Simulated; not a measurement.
# C2Zr6As2, PBE: a self-consistent calculation at fixed positions

Program: an electronic-structure code (development build), plane waves with its own PAW datasets. The cell is a known structure type with other elements put in, then strained and with its atoms displaced. It was generated, and needn't be a real material.

## Input

Lengths are in Å, energies in eV and positions fractional. Keys for the starting density, mixing and convergence are left out.

```yaml
crystal:
  lattice:
    - [3.221053, 0.056956, 0.031159]
    - [1.51821, -5.229975, 0.009583]
    - [-0.076693, -0.009106, -8.308896]
  atoms:
    - { symbol: C, position: [0.50685, 0.989066, 0.007195] }
    - { symbol: C, position: [0.521106, 0.991177, 0.497785] }
    - { symbol: Zr, position: [0.123826, 0.735792, 0.9498] }
    - { symbol: Zr, position: [0.865287, 0.266217, 0.44055] }
    - { symbol: Zr, position: [0.85735, 0.261894, 0.046157] }
    - { symbol: Zr, position: [0.115622, 0.742454, 0.54498] }
    - { symbol: As, position: [0.733271, 0.497918, 0.742481] }
    - { symbol: As, position: [0.251018, 0.50043, 0.248873] }
    - { symbol: Zr, position: [0.436405, 0.095181, 0.755235] }
    - { symbol: Zr, position: [0.53338, 0.915622, 0.251] }
kpoints:
  mp_grid: { grid: [6, 4, 2], shift: [0.0, 0.5, 0.5] }
magnetization:
  spin_polarized: false
scf:
  occupations: { method: fermi_dirac }
  lower_state_search: "off"
hamiltonian:
  pseudopotentials: { kind: paw }
  xc: pbe
basis:
  ecutwfc: 420
```

## Result

- Free energy: -35321.9605 eV per cell, -3532.1961 eV per atom (its zero depends on the PAW datasets)
- Energy extrapolated to zero smearing: -35321.9030 eV per cell
- Valence electrons: 110
- k-points at the start of the run: 24
- Spin: not polarised

Electrons near each atom are the smooth valence density's integral over a sphere (radii in Å: C 1.06, Zr 1.40, As 1.40). The spheres may overlap, only waves up to 11 Å⁻¹ are summed, and the values aren't ionic charges.

| Atom | Electrons |
|---|---|
| C 1 | 4.30 |
| C 2 | 4.26 |
| Zr 3 | 10.69 |
| Zr 4 | 10.68 |
| Zr 5 | 10.68 |
| Zr 6 | 10.75 |
| As 7 | 14.69 |
| As 8 | 14.74 |
| Zr 9 | 10.58 |
| Zr 10 | 10.75 |

Long-wave Fourier components of the smooth valence density, as its integral over the cell times exp(-iG·r), in electrons:

| h k l | d, Å | Re | Im |
|---|---|---|---|
| 0 0 1 | 8.308 | -0.09 | -0.92 |
| 0 1 0 | 5.256 | -6.09 | -0.23 |
| 0 1 1 | 4.445 | -0.70 | -0.85 |
| 0 1 -1 | 4.438 | 1.78 | -0.14 |
| 0 0 2 | 4.154 | -7.70 | 0.67 |
| 0 1 2 | 3.262 | 14.5 | 2.43 |
| 0 1 -2 | 3.256 | 13.1 | 0.32 |
| 1 0 0 | 3.109 | -0.77 | 0.30 |
| 1 1 0 | 3.048 | 1.02 | 0.33 |
| 1 0 -1 | 2.930 | 10.6 | -0.27 |
| 1 0 1 | 2.894 | -11.5 | -1.14 |
| 1 1 -1 | 2.878 | -11.1 | -0.13 |
| 1 1 1 | 2.846 | 11.5 | 0.99 |
| 0 0 3 | 2.769 | 1.42 | -0.83 |

This state isn't known to be the ground state.
